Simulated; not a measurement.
# Zr4Re8, r2SCAN: a self-consistent calculation at fixed positions

Program: an electronic-structure code (development build), plane waves with its own PAW datasets. The cell is strained, with displaced atoms. It was generated, and needn't be a real material.

## Input

Lengths are in Å, energies in eV and positions fractional. Keys for the starting density, mixing and convergence are left out.

```yaml
crystal:
  lattice:
    - [5.292256, 0.036205, 0.031932]
    - [-2.614774, 4.615816, -0.009458]
    - [0.052155, 0.012275, 8.651649]
  atoms:
    - { symbol: Zr, position: [0.367316, 0.68067, 0.066709] }
    - { symbol: Zr, position: [0.660619, 0.316276, 0.568142] }
    - { symbol: Zr, position: [0.32754, 0.675731, 0.439811] }
    - { symbol: Zr, position: [0.66963, 0.295208, 0.932245] }
    - { symbol: Re, position: [0.844847, 0.659756, 0.250649] }
    - { symbol: Re, position: [0.159738, 0.813451, 0.748958] }
    - { symbol: Re, position: [0.317581, 0.1692, 0.257035] }
    - { symbol: Re, position: [0.168392, 0.36009, 0.743576] }
    - { symbol: Re, position: [0.817016, 0.105618, 0.257988] }
    - { symbol: Re, position: [0.695852, 0.858376, 0.750824] }
    - { symbol: Re, position: [0.007314, 0.008545, 0.016194] }
    - { symbol: Re, position: [0.036131, 0.019331, 0.504087] }
kpoints:
  mp_grid: { grid: [4, 4, 2], shift: [0.0, 0.0, 0.5] }
magnetization:
  spin_polarized: false
scf:
  occupations: { method: fermi_dirac, width: 0.1019 }
  lower_state_search: "off"
hamiltonian:
  pseudopotentials: { kind: paw }
  xc: r2scan
basis:
  ecutwfc: 500
```

## Result

- Free energy: -103829.3412 eV per cell, -8652.4451 eV per atom (its zero depends on the PAW datasets)
- Energy extrapolated to zero smearing: -103829.1568 eV per cell
- Valence electrons: 168
- k-points at the start of the run: 16
- Spin: not polarised

Electrons near each atom are the smooth valence density's integral over a sphere (radii in Å: Zr 1.40, Re 1.40). The spheres may overlap, only waves up to 11 Å⁻¹ are summed, and the values aren't ionic charges.

| Atom | Electrons |
|---|---|
| Zr 1 | 9.99 |
| Zr 2 | 10.00 |
| Zr 3 | 10.03 |
| Zr 4 | 9.99 |
| Re 5 | 13.91 |
| Re 6 | 13.95 |
| Re 7 | 14.01 |
| Re 8 | 13.93 |
| Re 9 | 14.11 |
| Re 10 | 13.88 |
| Re 11 | 13.95 |
| Re 12 | 14.04 |

Long-wave Fourier components of the smooth valence density, as its integral over the cell times exp(-iG·r), in electrons:

| h k l | d, Å | Re | Im |
|---|---|---|---|
| 0 0 1 | 8.651 | -2.17 | -0.47 |
| 0 1 0 | 4.634 | 22.3 | 0.58 |
| 1 0 0 | 4.622 | 18.4 | -1.66 |
| 1 -1 0 | 4.569 | 15.8 | 3.03 |
| 0 0 2 | 4.326 | -22.1 | -2.06 |
| 1 0 1 | 4.097 | 5.32 | 4.56 |
| 0 1 1 | 4.089 | -4.31 | -2.82 |
| 0 1 -1 | 4.080 | 5.99 | 5.59 |
| 1 0 -1 | 4.057 | -7.65 | 2.87 |
| 1 -1 1 | 4.055 | -7.71 | -4.40 |
| 1 -1 -1 | 4.025 | 7.98 | 9.06 |
| 1 0 2 | 3.177 | -3.87 | -4.18 |
| 0 1 2 | 3.166 | 1.96 | -4.05 |
| 0 1 -2 | 3.158 | -0.18 | -3.83 |

This state isn't known to be the ground state.
